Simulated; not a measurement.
# B8As8, PBE: a self-consistent calculation at fixed positions

Program: an electronic-structure code (development build), plane waves with its own PAW datasets. The cell is disordered. It was generated, and needn't be a real material.

## Input

Lengths are in Å, energies in eV and positions fractional. Keys for the starting density, mixing and convergence are left out.

```yaml
crystal:
  lattice:
    - [6.559999, -0.194066, -0.604915]
    - [0.722777, 6.359555, -0.744259]
    - [-0.219743, 1.090038, 5.852971]
  atoms:
    - { symbol: B, position: [0.632414, 0.802473, 0.159934] }
    - { symbol: B, position: [0.97247, 0.53998, 0.936272] }
    - { symbol: B, position: [0.690021, 0.366634, 0.892408] }
    - { symbol: B, position: [0.09229, 0.524491, 0.310457] }
    - { symbol: B, position: [0.412793, 0.694405, 0.391871] }
    - { symbol: B, position: [0.487267, 0.088779, 0.933863] }
    - { symbol: B, position: [0.189227, 0.768637, 0.069912] }
    - { symbol: B, position: [0.063762, 0.169193, 0.67972] }
    - { symbol: As, position: [0.333369, 0.076219, 0.389869] }
    - { symbol: As, position: [0.643078, 0.744387, 0.749974] }
    - { symbol: As, position: [0.398216, 0.417955, 0.119676] }
    - { symbol: As, position: [0.745927, 0.470201, 0.417084] }
    - { symbol: As, position: [0.982505, 0.113919, 0.077689] }
    - { symbol: As, position: [0.118866, 0.79081, 0.60612] }
    - { symbol: As, position: [0.758729, 0.04114, 0.451468] }
    - { symbol: As, position: [0.343331, 0.404499, 0.658081] }
kpoints:
  mp_grid: { grid: [3, 3, 3], shift: [0.0, 0.5, 0.0] }
magnetization:
  spin_polarized: false
scf:
  occupations: { method: fermi_dirac }
  lower_state_search: "off"
hamiltonian:
  pseudopotentials: { kind: paw }
  xc: pbe
basis:
  ecutwfc: 420
```

## Result

- Free energy: -40073.1679 eV per cell, -2504.5730 eV per atom (its zero depends on the PAW datasets)
- Energy extrapolated to zero smearing: -40073.0458 eV per cell
- Valence electrons: 144
- k-points at the start of the run: 14
- Spin: not polarised

Electrons near each atom are the smooth valence density's integral over a sphere (radii in Å: B 1.15, As 1.40). The spheres may overlap, only waves up to 11 Å⁻¹ are summed, and the values aren't ionic charges.

| Atom | Electrons |
|---|---|
| B 1 | 2.24 |
| B 2 | 2.20 |
| B 3 | 2.29 |
| B 4 | 2.31 |
| B 5 | 2.45 |
| B 6 | 2.17 |
| B 7 | 2.25 |
| B 8 | 2.23 |
| As 9 | 13.88 |
| As 10 | 13.84 |
| As 11 | 13.95 |
| As 12 | 13.81 |
| As 13 | 13.76 |
| As 14 | 13.85 |
| As 15 | 13.88 |
| As 16 | 13.95 |

Long-wave Fourier components of the smooth valence density, as its integral over the cell times exp(-iG·r), in electrons:

| h k l | d, Å | Re | Im |
|---|---|---|---|
| 1 0 0 | 6.498 | -9.16 | -2.68 |
| 0 1 0 | 6.397 | -0.92 | -5.94 |
| 0 0 1 | 5.888 | -24.6 | -2.94 |
| 1 1 0 | 4.812 | 10.6 | 6.46 |
| 1 0 -1 | 4.701 | 2.92 | -2.50 |
| 0 1 1 | 4.507 | -26.1 | -14.3 |
| 1 -1 0 | 4.341 | 24.7 | 0.29 |
| 0 1 -1 | 4.176 | 14.7 | -0.44 |
| 1 0 1 | 4.090 | 4.76 | -5.13 |
| 1 1 -1 | 3.812 | 10.9 | 2.05 |
| 1 -1 -1 | 3.764 | 19.0 | 10.5 |
| 1 1 1 | 3.646 | -1.99 | -9.04 |
| 1 -1 1 | 3.275 | 7.79 | 22.0 |
| 2 0 0 | 3.249 | -15.7 | 7.24 |

This state isn't known to be the ground state.
